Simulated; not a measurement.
# Cu2Ag2Se2, revPBE0: a self-consistent calculation at fixed positions

Program: an electronic-structure code (development build), plane waves with its own PAW datasets. The cell is strained, with displaced atoms. It was generated, and needn't be a real material.

## Input

Lengths are in Å, energies in eV and positions fractional. Keys for the starting density, mixing and convergence are left out.

```yaml
crystal:
  lattice:
    - [4.201878, -0.103027, 0.146812]
    - [-0.102149, 4.005595, 0.132245]
    - [0.225673, 0.205029, 6.394858]
  atoms:
    - { symbol: Cu, position: [0.265379, 0.764973, 0.144463], spin: 1.0 }
    - { symbol: Cu, position: [0.765949, 0.293163, 0.888077], spin: 1.0 }
    - { symbol: Ag, position: [0.257645, 0.240215, 0.439728] }
    - { symbol: Ag, position: [0.717296, 0.72857, 0.567389] }
    - { symbol: Se, position: [0.238239, 0.216388, 0.863579] }
    - { symbol: Se, position: [0.724837, 0.762016, 0.126268] }
kpoints:
  mp_grid: { grid: [3, 3, 2], shift: [0, 0, 0] }
magnetization:
  spin_polarized: true
scf:
  occupations: { method: cold, width: 0.0281 }
hamiltonian:
  pseudopotentials: { kind: paw }
  xc: revpbe0
basis:
  ecutwfc: 420
```

## Result

The hybrid ran on the mesh above. Its free energy and density were then corrected to a 4×5×3 mesh, by adding the change that a revPBE run showed between the two meshes.

- Free energy: -39393.7270 eV per cell, -6565.6212 eV per atom (its zero depends on the PAW datasets)
- Valence electrons: 108
- k-points at the start of the run: 10
- Spin: collinear
- Total spin moment of the cell: about 0.0 μB

Electrons near each atom are the smooth valence density's integral over a sphere (radii in Å: Cu 1.40, Ag 1.40, Se 1.40). The spheres may overlap, only waves up to 11 Å⁻¹ are summed, and the values aren't ionic charges. The spin moments are the program's own, from other spheres that don't overlap.

| Atom | Electrons | Spin moment, μB |
|---|---|---|
| Cu 1 | 19.30 | 0.02 |
| Cu 2 | 19.21 | 0.02 |
| Ag 3 | 17.95 | 0.00 |
| Ag 4 | 17.90 | 0.00 |
| Se 5 | 15.52 | 0.02 |
| Se 6 | 15.73 | 0.01 |

Long-wave Fourier components of the smooth valence density, as the integral over the cell of the density times exp(-iG·r), in electrons:

| h k l | d, Å | Re | Im |
|---|---|---|---|
| 0 0 1 | 6.372 | 12.6 | -1.15 |
| 1 0 0 | 4.190 | -4.87 | -0.45 |
| 0 1 0 | 3.995 | -0.32 | 0.65 |
| 1 0 1 | 3.624 | -12.8 | 6.65 |
| 0 1 1 | 3.493 | 29.2 | -4.54 |
| 1 0 -1 | 3.389 | 18.0 | -0.06 |
| 0 1 -1 | 3.286 | -26.8 | 2.73 |
| 0 0 2 | 3.186 | 15.2 | -0.66 |
| 1 -1 0 | 2.972 | 17.3 | -1.89 |
| 1 1 0 | 2.817 | -16.7 | -15.9 |
| 1 -1 1 | 2.695 | -23.4 | 2.56 |
| 1 -1 -1 | 2.692 | -30.3 | -3.70 |
| 1 1 1 | 2.674 | 29.8 | -6.95 |
| 1 0 2 | 2.630 | 7.69 | 12.3 |

This state isn't known to be the ground state. The atoms' spin moments are those before the correction to the finer mesh.
